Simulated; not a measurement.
# SiCs2F6, a composed functional: a self-consistent calculation at fixed positions

Program: an electronic-structure code (development build), plane waves with its own PAW datasets. The cell is a known structure type with other elements put in, then strained and with its atoms displaced. It was generated, and needn't be a real material.

## Input

Lengths are in Å, energies in eV and positions fractional. Keys for the starting density, mixing and convergence are left out.

```yaml
crystal:
  lattice:
    - [-0.05074, 4.623746, 4.478328]
    - [4.537176, -0.17568, 4.603268]
    - [4.468949, 4.680458, -0.107453]
  atoms:
    - { symbol: Si, position: [0.979487, 0.014572, 0.99885] }
    - { symbol: Cs, position: [0.24194, 0.253423, 0.2601] }
    - { symbol: Cs, position: [0.734788, 0.756727, 0.750799] }
    - { symbol: F, position: [0.768088, 0.219552, 0.213195] }
    - { symbol: F, position: [0.168338, 0.826883, 0.215472] }
    - { symbol: F, position: [0.199161, 0.788675, 0.811236] }
    - { symbol: F, position: [0.776174, 0.206054, 0.823307] }
    - { symbol: F, position: [0.192751, 0.209664, 0.788435] }
    - { symbol: F, position: [0.802944, 0.80066, 0.190812] }
kpoints:
  mp_grid: { grid: [4, 4, 4], shift: [0.0, 0.5, 0.5] }
magnetization:
  spin_polarized: false
scf:
  occupations: { method: fermi_dirac }
  lower_state_search: "off"
hamiltonian:
  pseudopotentials: { kind: paw }
  xc: { exchange: { slater: 0.88, pbe: 0.12 }, correlation: pbe }
basis:
  ecutwfc: 420
```

## Result

- Free energy: -16271.1651 eV per cell, -1807.9072 eV per atom (its zero depends on the PAW datasets)
- Energy extrapolated to zero smearing: -16271.1651 eV per cell
- Valence electrons: 64
- k-points at the start of the run: 32
- Spin: not polarised

Electrons near each atom are the smooth valence density's integral over a sphere (radii in Å: Si 1.40, Cs 1.40, F 0.96). The spheres may overlap, only waves up to 11 Å⁻¹ are summed, and the values aren't ionic charges.

| Atom | Electrons |
|---|---|
| Si 1 | 4.87 |
| Cs 2 | 6.65 |
| Cs 3 | 6.65 |
| F 4 | 6.64 |
| F 5 | 6.64 |
| F 6 | 6.65 |
| F 7 | 6.67 |
| F 8 | 6.64 |
| F 9 | 6.68 |

Long-wave Fourier components of the smooth valence density, as its integral over the cell times exp(-iG·r), in electrons:

| h k l | d, Å | Re | Im |
|---|---|---|---|
| 0 1 0 | 5.471 | 13.9 | -0.88 |
| 0 0 1 | 5.365 | 14.2 | -0.60 |
| 1 0 0 | 5.283 | 13.5 | 1.34 |
| 1 1 1 | 5.207 | 14.7 | 0.05 |
| 1 0 1 | 4.734 | 6.56 | 0.65 |
| 1 1 0 | 4.590 | 6.33 | 1.71 |
| 0 1 1 | 4.527 | 5.38 | -0.75 |
| 0 1 -1 | 3.381 | 1.75 | 1.29 |
| 1 -1 0 | 3.315 | 0.95 | -2.20 |
| 1 1 2 | 3.231 | 0.90 | 3.40 |
| 1 2 1 | 3.228 | -0.08 | -1.83 |
| 1 0 -1 | 3.219 | -0.04 | 2.88 |
| 2 1 1 | 3.217 | 1.10 | 0.23 |
| 1 -1 1 | 2.897 | -4.97 | -0.96 |

This state isn't known to be the ground state.
